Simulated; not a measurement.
# CrF6K2H, r2SCAN: a self-consistent calculation at fixed positions

Program: an electronic-structure code (development build), plane waves with its own PAW datasets. The cell is a known structure type with other elements put in, at an estimated volume. It was generated, and needn't be a real material.

## Input

Lengths are in Å, energies in eV and positions fractional. Keys for the starting density, mixing and convergence are left out.

```yaml
crystal:
  lattice:
    - [0.0, 4.01610687, 4.01610687]
    - [4.01610687, 0.0, 4.01610687]
    - [4.01610687, 4.01610687, 0.0]
  atoms:
    - { symbol: Cr, position: [0.0, 0.0, 0.0] }
    - { symbol: F, position: [0.7707, 0.2293, 0.2293] }
    - { symbol: F, position: [0.2293, 0.7707, 0.2293] }
    - { symbol: F, position: [0.2293, 0.7707, 0.7707] }
    - { symbol: F, position: [0.7707, 0.2293, 0.7707] }
    - { symbol: F, position: [0.2293, 0.2293, 0.7707] }
    - { symbol: F, position: [0.7707, 0.7707, 0.2293] }
    - { symbol: K, position: [0.25, 0.25, 0.25] }
    - { symbol: K, position: [0.75, 0.75, 0.75] }
    - { symbol: H, position: [0.5, 0.5, 0.5] }
kpoints:
  mp_grid: { grid: [4, 4, 4], shift: [0.0, 0.0, 0.0] }
magnetization:
  spin_polarized: false
scf:
  occupations: { method: fermi_dirac }
  lower_state_search: "off"
hamiltonian:
  pseudopotentials: { kind: paw }
  xc: r2scan
basis:
  ecutwfc: 500
```

## Result

- Free energy: -11347.1482 eV per cell, -1134.7148 eV per atom (its zero depends on the PAW datasets)
- Energy extrapolated to zero smearing: -11346.9064 eV per cell
- Valence electrons: 75
- k-points at the start of the run: 8
- Spin: not polarised

Electrons near each atom are the smooth valence density's integral over a sphere (radii in Å: Cr 1.40, F 0.96, K 1.40, H 0.66). The spheres may overlap, only waves up to 11 Å⁻¹ are summed, and the values aren't ionic charges.

| Atom | Electrons |
|---|---|
| Cr 1 | 15.13 |
| F 2 | 6.74 |
| F 3 | 6.74 |
| F 4 | 6.74 |
| F 5 | 6.74 |
| F 6 | 6.74 |
| F 7 | 6.74 |
| K 8 | 7.83 |
| K 9 | 7.83 |
| H 10 | 0.36 |

Long-wave Fourier components of the smooth valence density, as its integral over the cell times exp(-iG·r), in electrons:

| h k l | d, Å | Re | Im |
|---|---|---|---|
| 0 0 1 | 4.637 | 15.5 | 0.00 |
| 0 1 0 | 4.637 | 15.5 | 0.00 |
| 1 0 0 | 4.637 | 15.5 | 0.00 |
| 1 1 1 | 4.637 | 15.5 | 0.00 |
| 0 1 1 | 4.016 | 11.6 | 0.00 |
| 1 0 1 | 4.016 | 11.6 | 0.00 |
| 1 1 0 | 4.016 | 11.6 | 0.00 |
| 0 1 -1 | 2.840 | 8.92 | 0.00 |
| 1 0 -1 | 2.840 | 8.92 | 0.00 |
| 1 1 2 | 2.840 | 8.92 | 0.00 |
| 1 2 1 | 2.840 | 8.92 | 0.00 |
| 1 -1 0 | 2.840 | 8.92 | 0.00 |
| 2 1 1 | 2.840 | 8.92 | 0.00 |
| 0 1 2 | 2.422 | 6.35 | 0.00 |

This state isn't known to be the ground state.
